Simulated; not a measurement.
# FeAlF5Na2Cr2S4, r2SCAN: a self-consistent calculation at fixed positions

Program: an electronic-structure code (development build), plane waves with its own PAW datasets. The cell is a stack of two films. It was generated, and needn't be a real material.

## Input

Lengths are in Å, energies in eV and positions fractional. Keys for the starting density, mixing and convergence are left out.

```yaml
crystal:
  lattice:
    - [3.589048, -0.043263, -0.053793]
    - [-0.09171, 7.185838, -0.058708]
    - [-0.129152, -0.066493, 8.503394]
  atoms:
    - { symbol: Fe, position: [0.963572, 0.196741, 0.071055], spin: 4.0 }
    - { symbol: Al, position: [0.959914, 0.698474, 0.07806] }
    - { symbol: F, position: [0.976666, 0.937977, 0.074543] }
    - { symbol: F, position: [0.958381, 0.452279, 0.085745] }
    - { symbol: F, position: [0.457109, 0.700995, 0.067815] }
    - { symbol: F, position: [0.501307, 0.202683, 0.218168] }
    - { symbol: F, position: [0.979075, 0.684919, 0.277606] }
    - { symbol: Na, position: [0.043796, 0.396561, 0.526408] }
    - { symbol: Na, position: [0.574574, 0.162022, 0.826446] }
    - { symbol: Cr, position: [0.073228, 0.875357, 0.521896], spin: -3.0 }
    - { symbol: Cr, position: [0.569039, 0.669155, 0.824013], spin: -3.0 }
    - { symbol: S, position: [0.519029, 0.669087, 0.54132] }
    - { symbol: S, position: [0.088717, 0.456802, 0.859935] }
    - { symbol: S, position: [0.581718, 0.103744, 0.497838] }
    - { symbol: S, position: [0.059204, 0.887978, 0.810477] }
kpoints:
  mp_grid: { grid: [5, 3, 2], shift: [0.5, 0.0, 0.5] }
magnetization:
  spin_polarized: true
scf:
  occupations: { method: gaussian, width: 0.0498 }
hamiltonian:
  pseudopotentials: { kind: paw }
  xc: r2scan
basis:
  ecutwfc: 500
```

## Result

- Free energy: -22449.5581 eV per cell, -1496.6372 eV per atom (its zero depends on the PAW datasets)
- Energy extrapolated to zero smearing: -22449.5581 eV per cell
- Valence electrons: 124
- k-points at the start of the run: 15
- Spin: collinear
- Total spin moment of the cell: about -2.0 μB

Electrons near each atom are the smooth valence density's integral over a sphere (radii in Å: Fe 1.40, Al 1.40, F 0.96, Na 1.40, Cr 1.40, S 1.32). The spheres may overlap, only waves up to 11 Å⁻¹ are summed, and the values aren't ionic charges. The spin moments are the program's own, from other spheres that don't overlap.

| Atom | Electrons | Spin moment, μB |
|---|---|---|
| Fe 1 | 15.64 | 3.19 |
| Al 2 | 5.09 | 0.00 |
| F 3 | 6.88 | 0.06 |
| F 4 | 6.92 | 0.06 |
| F 5 | 6.88 | -0.01 |
| F 6 | 6.68 | 0.13 |
| F 7 | 6.81 | 0.00 |
| Na 8 | 8.36 | 0.00 |
| Na 9 | 8.49 | -0.01 |
| Cr 10 | 13.29 | -2.67 |
| Cr 11 | 13.56 | -2.57 |
| S 12 | 5.53 | 0.10 |
| S 13 | 5.63 | 0.03 |
| S 14 | 5.37 | 0.07 |
| S 15 | 5.55 | 0.10 |

Long-wave Fourier components of the smooth valence density, as its integral over the cell times exp(-iG·r), in electrons:

| h k l | d, Å | Re | Im |
|---|---|---|---|
| 0 0 1 | 8.500 | 16.9 | 2.63 |
| 0 1 0 | 7.184 | 2.39 | 6.17 |
| 0 1 -1 | 5.532 | 5.99 | -7.52 |
| 0 1 1 | 5.442 | -12.6 | -11.5 |
| 0 0 2 | 4.250 | 18.4 | -12.2 |
| 0 1 -2 | 3.684 | 14.0 | 1.69 |
| 0 1 2 | 3.631 | -3.70 | -6.82 |
| 0 2 0 | 3.592 | -19.0 | -10.9 |
| 1 0 0 | 3.587 | 18.4 | 4.75 |
| 1 0 -1 | 3.341 | 0.75 | 24.7 |
| 0 2 -1 | 3.328 | -7.30 | -24.2 |
| 0 2 1 | 3.289 | -10.1 | -13.3 |
| 1 0 1 | 3.269 | -1.07 | -6.23 |
| 1 -1 0 | 3.242 | -2.82 | 4.72 |

This state isn't known to be the ground state.
